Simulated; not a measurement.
# Sr4Ag4As6, r2SCAN: a self-consistent calculation at fixed positions

Program: an electronic-structure code (development build), plane waves with its own PAW datasets. The cell is a known structure type with other elements put in, then strained and with its atoms displaced. It was generated, and needn't be a real material.

## Input

Lengths are in Å, energies in eV and positions fractional. Keys for the starting density, mixing and convergence are left out.

```yaml
crystal:
  lattice:
    - [-0.030605, 4.390478, 0.053182]
    - [8.482621, -2.253264, 0.062931]
    - [-1.201169, 2.082742, -10.071528]
  atoms:
    - { symbol: Sr, position: [0.245809, 0.868157, 0.355818] }
    - { symbol: Sr, position: [0.751986, 0.167941, 0.688959] }
    - { symbol: Sr, position: [0.416272, 0.752623, 0.934905] }
    - { symbol: Sr, position: [0.652145, 0.263158, 0.058118] }
    - { symbol: Ag, position: [0.985663, 0.720045, 0.662341] }
    - { symbol: Ag, position: [0.954157, 0.256715, 0.326033] }
    - { symbol: Ag, position: [0.487941, 0.504874, 0.634578] }
    - { symbol: Ag, position: [0.613264, 0.535922, 0.354031] }
    - { symbol: As, position: [0.057697, 0.011227, 0.852975] }
    - { symbol: As, position: [0.905353, 0.990652, 0.105935] }
    - { symbol: As, position: [0.153018, 0.510764, 0.219744] }
    - { symbol: As, position: [0.890195, 0.518399, 0.779669] }
    - { symbol: As, position: [0.379961, 0.255241, 0.446655] }
    - { symbol: As, position: [0.537557, 0.767408, 0.566472] }
kpoints:
  mp_grid: { grid: [4, 2, 2], shift: [0.5, 0.5, 0.0] }
magnetization:
  spin_polarized: false
scf:
  occupations: { method: fermi_dirac, width: 0.0345 }
  lower_state_search: "off"
hamiltonian:
  pseudopotentials: { kind: paw }
  xc: r2scan
basis:
  ecutwfc: 500
```

## Result

- Free energy: -73830.4376 eV per cell, -5273.6027 eV per atom (its zero depends on the PAW datasets)
- Energy extrapolated to zero smearing: -73830.4182 eV per cell
- Valence electrons: 206
- k-points at the start of the run: 8
- Spin: not polarised

Electrons near each atom are the smooth valence density's integral over a sphere (radii in Å: Sr 1.40, Ag 1.40, As 1.40). The spheres may overlap, only waves up to 11 Å⁻¹ are summed, and the values aren't ionic charges.

| Atom | Electrons |
|---|---|
| Sr 1 | 7.98 |
| Sr 2 | 8.02 |
| Sr 3 | 8.00 |
| Sr 4 | 7.99 |
| Ag 5 | 18.54 |
| Ag 6 | 18.20 |
| Ag 7 | 18.31 |
| Ag 8 | 18.15 |
| As 9 | 14.02 |
| As 10 | 13.99 |
| As 11 | 14.12 |
| As 12 | 14.39 |
| As 13 | 14.15 |
| As 14 | 14.29 |

Long-wave Fourier components of the smooth valence density, as its integral over the cell times exp(-iG·r), in electrons:

| h k l | d, Å | Re | Im |
|---|---|---|---|
| 0 0 1 | 10.083 | -34.6 | 3.87 |
| 0 1 0 | 8.398 | -28.7 | 5.46 |
| 0 1 -1 | 6.900 | 63.1 | -5.12 |
| 0 1 1 | 6.083 | -0.03 | -2.38 |
| 0 0 2 | 5.041 | -25.3 | -1.00 |
| 0 1 -2 | 4.588 | 3.44 | -3.48 |
| 0 2 0 | 4.199 | 7.17 | -11.1 |
| 1 0 0 | 4.186 | 11.2 | 11.3 |
| 1 -1 1 | 4.179 | 10.4 | 9.77 |
| 1 -1 0 | 4.164 | 20.0 | 0.80 |
| 0 1 2 | 4.098 | 49.3 | 4.41 |
| 1 0 1 | 4.094 | 20.6 | 3.07 |
| 0 2 -1 | 4.064 | 15.3 | 2.15 |
| 0 2 1 | 3.712 | 40.8 | 2.65 |

This state isn't known to be the ground state.
